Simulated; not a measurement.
# YMn4, r2SCAN: a self-consistent calculation at fixed positions

Program: an electronic-structure code (development build), plane waves with its own PAW datasets. The cell is a known structure type with other elements put in, at an estimated volume. It was generated, and needn't be a real material.

## Input

Lengths are in Å, energies in eV and positions fractional. Keys for the starting density, mixing and convergence are left out.

```yaml
crystal:
  lattice:
    - [4.273377, 0.0, 0.0]
    - [0.0, 4.273377, 0.0]
    - [0.0, 0.0, 4.273377]
  atoms:
    - { symbol: "Y", position: [0.0, 0.0, 0.0] }
    - { symbol: Mn, position: [0.5, 0.5, 0.5] }
    - { symbol: Mn, position: [0.0, 0.5, 0.5] }
    - { symbol: Mn, position: [0.5, 0.0, 0.5] }
    - { symbol: Mn, position: [0.5, 0.5, 0.0] }
kpoints:
  mp_grid: { grid: [4, 4, 4], shift: [0.5, 0.5, 0.5] }
magnetization:
  spin_polarized: false
scf:
  occupations: { method: fermi_dirac }
  lower_state_search: "off"
hamiltonian:
  pseudopotentials: { kind: paw }
  xc: r2scan
basis:
  ecutwfc: 500
```

## Result

- Free energy: -19470.7734 eV per cell, -3894.1547 eV per atom (its zero depends on the PAW datasets)
- Energy extrapolated to zero smearing: -19470.6703 eV per cell
- Valence electrons: 71
- k-points at the start of the run: 4
- Spin: not polarised

Electrons near each atom are the smooth valence density's integral over a sphere (radii in Å: Y 1.40, Mn 1.40). The spheres may overlap, only waves up to 11 Å⁻¹ are summed, and the values aren't ionic charges.

| Atom | Electrons |
|---|---|
| Y 1 | 8.89 |
| Mn 2 | 16.04 |
| Mn 3 | 14.85 |
| Mn 4 | 14.85 |
| Mn 5 | 14.85 |

Long-wave Fourier components of the smooth valence density, as its integral over the cell times exp(-iG·r), in electrons:

| h k l | d, Å | Re | Im |
|---|---|---|---|
| 0 0 1 | 4.273 | -17.4 | 0.00 |
| 0 1 0 | 4.273 | -17.4 | 0.00 |
| 1 0 0 | 4.273 | -17.4 | 0.00 |
| 0 1 1 | 3.022 | 5.27 | 0.00 |
| 0 1 -1 | 3.022 | 5.27 | 0.00 |
| 1 0 1 | 3.022 | 5.27 | 0.00 |
| 1 0 -1 | 3.022 | 5.27 | 0.00 |
| 1 1 0 | 3.022 | 5.27 | 0.00 |
| 1 -1 0 | 3.022 | 5.27 | 0.00 |
| 1 1 1 | 2.467 | 22.1 | 0.00 |
| 1 1 -1 | 2.467 | 22.1 | 0.00 |
| 1 -1 1 | 2.467 | 22.1 | 0.00 |
| 1 -1 -1 | 2.467 | 22.1 | 0.00 |
| 0 0 2 | 2.137 | 35.0 | 0.00 |

This state isn't known to be the ground state.
